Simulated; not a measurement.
# ZnWO6Sr2, PBE: a self-consistent calculation at fixed positions

Program: an electronic-structure code (development build), plane waves with its own PAW datasets. The cell matches entry 1541623 of the Crystallography Open Database, at 1.004 times its volume per atom.

## Input

Lengths are in Å, energies in eV and positions fractional. Keys for the starting density, mixing and convergence are left out.

```yaml
crystal:
  lattice:
    - [0.0, 3.983943, 3.983943]
    - [3.983943, 0.0, 3.983943]
    - [3.983943, 3.983943, 0.0]
  atoms:
    - { symbol: Zn, position: [0.5, 0.5, 0.5] }
    - { symbol: W, position: [0.0, 0.0, 0.0] }
    - { symbol: O, position: [0.725, 0.275, 0.275] }
    - { symbol: O, position: [0.275, 0.725, 0.275] }
    - { symbol: O, position: [0.275, 0.725, 0.725] }
    - { symbol: O, position: [0.725, 0.275, 0.725] }
    - { symbol: O, position: [0.275, 0.275, 0.725] }
    - { symbol: O, position: [0.725, 0.725, 0.275] }
    - { symbol: Sr, position: [0.25, 0.25, 0.25] }
    - { symbol: Sr, position: [0.75, 0.75, 0.75] }
kpoints:
  mp_grid: { grid: [4, 4, 4], shift: [0.0, 0.0, 0.0] }
magnetization:
  spin_polarized: true
  magnetic_field: -6.79
scf:
  occupations: { method: fermi_dirac }
hamiltonian:
  pseudopotentials: { kind: paw }
  xc: pbe
basis:
  ecutwfc: 420
```

## Result

- Free energy: -24198.6444 eV per cell, -2419.8644 eV per atom (its zero depends on the PAW datasets)
- Energy extrapolated to zero smearing: -24198.6004 eV per cell
- Valence electrons: 82
- k-points at the start of the run: 8
- Spin: collinear, with every site's spin moment under 0.01 μB

Electrons near each atom are the smooth valence density's integral over a sphere (radii in Å: Zn 1.40, W 1.40, O 0.95, Sr 1.40). The spheres may overlap, only waves up to 11 Å⁻¹ are summed, and the values aren't ionic charges.

| Atom | Electrons |
|---|---|
| Zn 1 | 14.28 |
| W 2 | 12.03 |
| O 3 | 5.67 |
| O 4 | 5.67 |
| O 5 | 5.67 |
| O 6 | 5.67 |
| O 7 | 5.67 |
| O 8 | 5.67 |
| Sr 9 | 8.02 |
| Sr 10 | 8.02 |

Long-wave Fourier components of the smooth valence density, as its integral over the cell times exp(-iG·r), in electrons:

| h k l | d, Å | Re | Im |
|---|---|---|---|
| 0 0 1 | 4.600 | -4.94 | 0.00 |
| 0 1 0 | 4.600 | -4.94 | 0.00 |
| 1 0 0 | 4.600 | -4.94 | 0.00 |
| 1 1 1 | 4.600 | -4.94 | 0.00 |
| 0 1 1 | 3.984 | 17.2 | 0.00 |
| 1 0 1 | 3.984 | 17.2 | 0.00 |
| 1 1 0 | 3.984 | 17.2 | 0.00 |
| 0 1 -1 | 2.817 | 15.4 | 0.00 |
| 1 0 -1 | 2.817 | 15.4 | 0.00 |
| 1 1 2 | 2.817 | 15.4 | 0.00 |
| 1 2 1 | 2.817 | 15.4 | 0.00 |
| 1 -1 0 | 2.817 | 15.4 | 0.00 |
| 2 1 1 | 2.817 | 15.4 | 0.00 |
| 0 1 2 | 2.402 | -0.95 | 0.00 |

This state isn't known to be the ground state.
